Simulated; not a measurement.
# Rb2CrCl4, PBE: a self-consistent calculation at fixed positions

Program: an electronic-structure code (development build), plane waves with its own PAW datasets. The cell is disordered. It was generated, and needn't be a real material.

## Input

Lengths are in Å, energies in eV and positions fractional. Keys for the starting density, mixing and convergence are left out.

```yaml
crystal:
  lattice:
    - [5.694583, 0.153684, 0.771703]
    - [-0.409714, 6.470782, 0.773792]
    - [-0.977471, 1.395444, 6.517545]
  atoms:
    - { symbol: Rb, position: [0.599823, 0.075324, 0.490103] }
    - { symbol: Rb, position: [0.464621, 0.706683, 0.109752] }
    - { symbol: Cr, position: [0.712109, 0.461706, 0.755129] }
    - { symbol: Cl, position: [0.185566, 0.603886, 0.709949] }
    - { symbol: Cl, position: [0.278294, 0.226028, 0.983826] }
    - { symbol: Cl, position: [0.961861, 0.421278, 0.133643] }
    - { symbol: Cl, position: [0.968953, 0.746798, 0.354603] }
kpoints:
  mp_grid: { grid: [3, 3, 3], shift: [0.5, 0.0, 0.0] }
magnetization:
  spin_polarized: false
scf:
  occupations: { method: fermi_dirac }
  lower_state_search: "off"
hamiltonian:
  pseudopotentials: { kind: paw }
  xc: pbe
basis:
  ecutwfc: 420
```

## Result

- Free energy: -14230.8617 eV per cell, -2032.9802 eV per atom (its zero depends on the PAW datasets)
- Energy extrapolated to zero smearing: -14230.5711 eV per cell
- Valence electrons: 60
- k-points at the start of the run: 14
- Spin: not polarised

Electrons near each atom are the smooth valence density's integral over a sphere (radii in Å: Rb 1.40, Cr 1.40, Cl 1.28). The spheres may overlap, only waves up to 11 Å⁻¹ are summed, and the values aren't ionic charges.

| Atom | Electrons |
|---|---|
| Rb 1 | 7.43 |
| Rb 2 | 7.45 |
| Cr 3 | 12.55 |
| Cl 4 | 6.15 |
| Cl 5 | 6.14 |
| Cl 6 | 6.15 |
| Cl 7 | 6.15 |

Long-wave Fourier components of the smooth valence density, as its integral over the cell times exp(-iG·r), in electrons:

| h k l | d, Å | Re | Im |
|---|---|---|---|
| 0 0 1 | 6.361 | 3.81 | 4.42 |
| 0 1 0 | 6.165 | -16.9 | 1.58 |
| 1 0 0 | 5.748 | -2.32 | 5.67 |
| 0 1 1 | 5.404 | -2.54 | -15.3 |
| 1 0 -1 | 4.269 | 3.57 | -3.08 |
| 1 0 1 | 4.261 | -5.59 | -12.2 |
| 1 -1 0 | 4.242 | -9.08 | -7.37 |
| 1 1 0 | 4.167 | -3.27 | -3.27 |
| 1 -1 -1 | 3.972 | -1.80 | 5.11 |
| 1 1 1 | 3.903 | 1.53 | -7.28 |
| 0 1 -1 | 3.841 | -12.8 | 6.82 |
| 0 1 2 | 3.304 | 18.2 | 0.56 |
| 0 2 1 | 3.221 | -5.63 | 16.8 |
| 1 -1 1 | 3.208 | 14.9 | 3.02 |

This state isn't known to be the ground state.
